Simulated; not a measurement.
# InGa, PBE0 with spin-orbit coupling: a self-consistent calculation at fixed positions

Program: an electronic-structure code (development build), plane waves with its own PAW datasets. The cell is a known structure type with other elements put in, then strained and with its atoms displaced. It was generated, and needn't be a real material.

## Input

Lengths are in Å, energies in eV and positions fractional. Keys for the starting density, mixing and convergence are left out.

```yaml
crystal:
  lattice:
    - [-0.007853, 3.015926, 3.018718]
    - [3.004997, -0.016077, 3.026943]
    - [2.99844, 3.017593, -0.00952]
  atoms:
    - { symbol: In, position: [0.010498, 0.991208, 0.002527] }
    - { symbol: Ga, position: [0.245377, 0.257286, 0.233604] }
kpoints:
  mp_grid: { grid: [3, 3, 3], shift: [0, 0, 0] }
magnetization:
  noncollinear: true
  spin_orbit: true
scf:
  occupations: { method: fermi_dirac }
hamiltonian:
  pseudopotentials: { kind: paw_fr }
  xc: pbe0
basis:
  ecutwfc: 420
```

## Result

The hybrid ran on the mesh above. Its free energy and density were then corrected to a 5×5×5 mesh, by adding the change that a PBE run showed between the two meshes.

- Free energy: -9381.0419 eV per cell, -4690.5209 eV per atom (its zero depends on the PAW datasets)
- Valence electrons: 26
- k-points at the start of the run: 14
- Spin: spinor wavefunctions, with every site's spin moment under 0.01 μB

Electrons near each atom are the smooth valence density's integral over a sphere (radii in Å: In 1.40, Ga 1.40). The spheres may overlap, only waves up to 11 Å⁻¹ are summed, and the values aren't ionic charges.

| Atom | Electrons |
|---|---|
| In 1 | 11.59 |
| Ga 2 | 12.03 |

Long-wave Fourier components of the smooth valence density, as its integral over the cell times exp(-iG·r), in electrons:

| h k l | d, Å | Re | Im |
|---|---|---|---|
| 0 1 0 | 3.498 | 8.00 | -9.27 |
| 0 0 1 | 3.488 | 9.49 | -9.85 |
| 1 0 0 | 3.486 | 8.75 | -10.3 |
| 1 1 1 | 3.474 | 7.59 | 9.45 |
| 1 1 0 | 3.028 | -1.50 | 0.06 |
| 1 0 1 | 3.025 | -1.45 | -1.82 |
| 0 1 1 | 3.006 | -1.50 | -0.22 |
| 0 1 -1 | 2.146 | 12.4 | -0.71 |
| 1 -1 0 | 2.137 | 12.5 | -0.08 |
| 2 1 1 | 2.134 | 12.4 | 0.36 |
| 1 0 -1 | 2.134 | 12.5 | -0.80 |
| 1 2 1 | 2.132 | 12.4 | 0.44 |
| 1 1 2 | 2.127 | 12.3 | 1.15 |
| 1 -1 1 | 1.828 | 5.22 | -6.90 |

This state isn't known to be the ground state.
